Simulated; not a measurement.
# ZrCs2Cl6, r2SCAN: a self-consistent calculation at fixed positions

Program: an electronic-structure code (development build), plane waves with its own PAW datasets. The cell is a slab in vacuum. It was generated, and needn't be a real material.

## Input

Lengths are in Å, energies in eV and positions fractional. Keys for the starting density, mixing and convergence are left out.

```yaml
crystal:
  lattice:
    - [7.219349, 0.0, 0.0]
    - [-3.56012, -6.117352, 0.0]
    - [0.0, 0.0, 20.0098038]
  atoms:
    - { symbol: Zr, position: [0.196425, 0.85791, 0.50342191] }
    - { symbol: Cs, position: [0.552452, 0.526911, 0.57520823] }
    - { symbol: Cs, position: [0.854198, 0.184487, 0.42479177] }
    - { symbol: Cl, position: [0.537677, 0.02606, 0.56955231] }
    - { symbol: Cl, position: [0.340451, 0.683634, 0.43478423] }
    - { symbol: Cl, position: [0.883354, 0.702399, 0.43209358] }
    - { symbol: Cl, position: [0.051934, 0.017302, 0.57253189] }
    - { symbol: Cl, position: [0.061886, 0.539002, 0.56944407] }
    - { symbol: Cl, position: [0.338626, 0.166016, 0.43186816] }
kpoints:
  mp_grid: { grid: [3, 3, 1], shift: [0.0, 0.0, 0.0] }
magnetization:
  spin_polarized: false
scf:
  occupations: { method: fermi_dirac }
  lower_state_search: "off"
hamiltonian:
  pseudopotentials: { kind: paw }
  xc: r2scan
efield:
  axis: 3
  dipole_correction: true
  amplitude: 0.189
basis:
  ecutwfc: 500
```

## Result

- Free energy: -22088.0473 eV per cell, -2454.2275 eV per atom (its zero depends on the PAW datasets)
- Energy extrapolated to zero smearing: -22088.0473 eV per cell
- Valence electrons: 72
- k-points at the start of the run: 5
- Spin: not polarised

Electrons near each atom are the smooth valence density's integral over a sphere (radii in Å: Zr 1.40, Cs 1.40, Cl 1.28). The spheres may overlap, only waves up to 11 Å⁻¹ are summed, and the values aren't ionic charges.

| Atom | Electrons |
|---|---|
| Zr 1 | 10.19 |
| Cs 2 | 6.68 |
| Cs 3 | 6.68 |
| Cl 4 | 6.27 |
| Cl 5 | 6.30 |
| Cl 6 | 6.30 |
| Cl 7 | 6.32 |
| Cl 8 | 6.31 |
| Cl 9 | 6.31 |

Long-wave Fourier components of the smooth valence density, as its integral over the cell times exp(-iG·r), in electrons:

| h k l | d, Å | Re | Im |
|---|---|---|---|
| 0 0 1 | 20.010 | -64.9 | 0.61 |
| 0 0 2 | 10.005 | 46.2 | -0.95 |
| 0 0 3 | 6.670 | -22.0 | 0.90 |
| 1 0 0 | 6.240 | 4.41 | -10.8 |
| 1 -1 0 | 6.196 | -5.92 | -9.28 |
| 0 1 0 | 6.117 | 7.10 | 8.50 |
| 1 0 1 | 5.957 | -3.91 | 9.28 |
| 1 0 -1 | 5.957 | -4.47 | 12.0 |
| 1 -1 1 | 5.918 | 6.59 | 9.86 |
| 1 -1 -1 | 5.918 | 5.11 | 8.28 |
| 0 1 1 | 5.850 | -7.66 | -9.17 |
| 0 1 -1 | 5.850 | -6.08 | -7.66 |
| 1 0 2 | 5.294 | 3.20 | -8.03 |
| 1 0 -2 | 5.294 | 3.98 | -12.1 |

This state isn't known to be the ground state.
